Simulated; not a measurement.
# Ho4Bi4, PBE: a self-consistent calculation at fixed positions

Program: an electronic-structure code (development build), plane waves with its own PAW datasets. The cell is strained, with displaced atoms. It was generated, and needn't be a real material.

## Input

Lengths are in Å, energies in eV and positions fractional. Keys for the starting density, mixing and convergence are left out.

```yaml
crystal:
  lattice:
    - [-3.246318, 3.11597, 6.117571]
    - [3.184951, -3.156217, 6.107012]
    - [3.257802, 3.178261, -0.025403]
  atoms:
    - { symbol: Ho, position: [0.966907, 0.035011, 0.966999], spin: 4.0 }
    - { symbol: Ho, position: [0.96601, 0.509255, 0.558694], spin: 4.0 }
    - { symbol: Ho, position: [0.490179, 0.035292, 0.458748], spin: 4.0 }
    - { symbol: Ho, position: [0.465873, 0.490497, 0.989896], spin: 4.0 }
    - { symbol: Bi, position: [0.234638, 0.287949, 0.04681] }
    - { symbol: Bi, position: [0.228928, 0.764743, 0.4023] }
    - { symbol: Bi, position: [0.725644, 0.287027, 0.503559] }
    - { symbol: Bi, position: [0.747411, 0.745114, 0.996098] }
kpoints:
  mp_grid: { grid: [3, 3, 4], shift: [0.5, 0.5, 0.5] }
magnetization:
  spin_polarized: true
scf:
  occupations: { method: fermi_dirac, width: 0.0246 }
hamiltonian:
  pseudopotentials: { kind: paw }
  xc: pbe
basis:
  ecutwfc: 420
```

## Result

- Free energy: -94868.1424 eV per cell, -11858.5178 eV per atom (its zero depends on the PAW datasets)
- Energy extrapolated to zero smearing: -94868.1279 eV per cell
- Valence electrons: 144
- k-points at the start of the run: 18
- Spin: collinear
- Total spin moment of the cell: about 14.9 μB

Electrons near each atom are the smooth valence density's integral over a sphere (radii in Å: Ho 1.40, Bi 1.40). The spheres may overlap, only waves up to 11 Å⁻¹ are summed, and the values aren't ionic charges. The spin moments are the program's own, from other spheres that don't overlap.

| Atom | Electrons | Spin moment, μB |
|---|---|---|
| Ho 1 | 18.81 | 3.62 |
| Ho 2 | 18.90 | 3.66 |
| Ho 3 | 18.82 | 3.62 |
| Ho 4 | 18.94 | 3.65 |
| Bi 5 | 13.18 | 0.01 |
| Bi 6 | 12.99 | 0.03 |
| Bi 7 | 13.17 | 0.00 |
| Bi 8 | 13.04 | 0.01 |

Long-wave Fourier components of the smooth valence density, as its integral over the cell times exp(-iG·r), in electrons:

| h k l | d, Å | Re | Im |
|---|---|---|---|
| 1 0 0 | 7.245 | 0.42 | 2.77 |
| 0 1 0 | 7.230 | -6.27 | -7.69 |
| 1 1 0 | 6.112 | -0.14 | 5.55 |
| 0 0 1 | 4.550 | 2.86 | -2.89 |
| 1 -1 0 | 4.490 | 0.08 | -2.82 |
| 1 0 -1 | 3.900 | 12.8 | -14.4 |
| 0 1 1 | 3.874 | 0.58 | -6.83 |
| 0 1 -1 | 3.828 | -4.26 | 7.79 |
| 1 0 1 | 3.807 | -9.19 | 6.88 |
| 2 1 0 | 3.714 | 4.45 | -11.1 |
| 1 2 0 | 3.708 | 3.39 | -1.56 |
| 1 1 -1 | 3.670 | 19.9 | 5.43 |
| 1 1 1 | 3.630 | 23.6 | 4.77 |
| 2 0 0 | 3.623 | 19.1 | 13.0 |

This state isn't known to be the ground state. An open f shell has many self-consistent states, and a run often ends in a higher one.
